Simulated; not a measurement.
# Ba4Ge2Al2N2, a composed functional: a self-consistent calculation at fixed positions

Program: an electronic-structure code (development build), plane waves with its own PAW datasets. The cell is a known structure type with other elements put in, then strained and with its atoms displaced. It was generated, and needn't be a real material.

## Input

Lengths are in Å, energies in eV and positions fractional. Keys for the starting density, mixing and convergence are left out.

```yaml
crystal:
  lattice:
    - [7.13057, 0.011418, -0.01953]
    - [0.006631, 4.182395, 0.029836]
    - [-2.98688, 0.057716, 8.533261]
  atoms:
    - { symbol: Ba, position: [0.803845, 0.293763, 0.019652] }
    - { symbol: Ba, position: [0.165994, 0.768204, 0.971931] }
    - { symbol: Ba, position: [0.811851, 0.264349, 0.625417] }
    - { symbol: Ba, position: [0.185415, 0.73713, 0.37158] }
    - { symbol: Ge, position: [0.347997, 0.246916, 0.708083] }
    - { symbol: Ge, position: [0.706049, 0.773383, 0.309271] }
    - { symbol: Al, position: [0.417701, 0.284071, 0.243397] }
    - { symbol: Al, position: [0.546231, 0.735271, 0.758626] }
    - { symbol: "N", position: [0.191164, 0.26844, 0.190101] }
    - { symbol: "N", position: [0.821589, 0.728361, 0.844476] }
kpoints:
  mp_grid: { grid: [2, 3, 1], shift: [0, 0, 0] }
magnetization:
  spin_polarized: false
scf:
  occupations: { method: fermi_dirac }
hamiltonian:
  pseudopotentials: { kind: paw }
  xc: { exchange: pbe, correlation: pbe, exx: { coeff: 0.162 } }
total_charge: -1
basis:
  ecutwfc: 420
```

## Result

The hybrid ran on the mesh above. Its free energy and density were then corrected to a 3×4×2 mesh, by adding the change that a PBE run showed between the two meshes.

- Free energy: -34236.8055 eV per cell, -3423.6805 eV per atom (its zero depends on the PAW datasets)
- Valence electrons: 85
- k-points at the start of the run: 4
- Spin: not polarised

Electrons near each atom are the smooth valence density's integral over a sphere (radii in Å: Ba 1.40, Ge 1.40, Al 1.40, N 1.02). The spheres may overlap, only waves up to 11 Å⁻¹ are summed, and the values aren't ionic charges.

| Atom | Electrons |
|---|---|
| Ba 1 | 7.55 |
| Ba 2 | 7.55 |
| Ba 3 | 7.43 |
| Ba 4 | 7.48 |
| Ge 5 | 13.03 |
| Ge 6 | 12.85 |
| Al 7 | 3.41 |
| Al 8 | 2.62 |
| N 9 | 5.10 |
| N 10 | 4.96 |

Long-wave Fourier components of the smooth valence density, as its integral over the cell times exp(-iG·r), in electrons:

| h k l | d, Å | Re | Im |
|---|---|---|---|
| 0 0 1 | 8.524 | 1.37 | 0.26 |
| 1 0 0 | 6.724 | 1.19 | 2.03 |
| 1 0 -1 | 6.420 | 2.65 | 3.26 |
| 1 0 1 | 4.588 | 11.6 | -3.90 |
| 1 0 -2 | 4.306 | 18.5 | 0.14 |
| 0 0 2 | 4.262 | -15.4 | 3.62 |
| 0 1 0 | 4.182 | -1.38 | 0.13 |
| 0 1 1 | 3.776 | 15.7 | -1.11 |
| 0 1 -1 | 3.733 | -18.2 | 0.80 |
| 1 1 0 | 3.564 | -11.8 | 4.04 |
| 2 0 -1 | 3.558 | 23.0 | -6.81 |
| 1 -1 0 | 3.539 | 9.49 | -4.63 |
| 1 -1 -1 | 3.510 | -15.5 | -1.22 |
| 1 1 -1 | 3.499 | 9.78 | -3.56 |

This state isn't known to be the ground state.
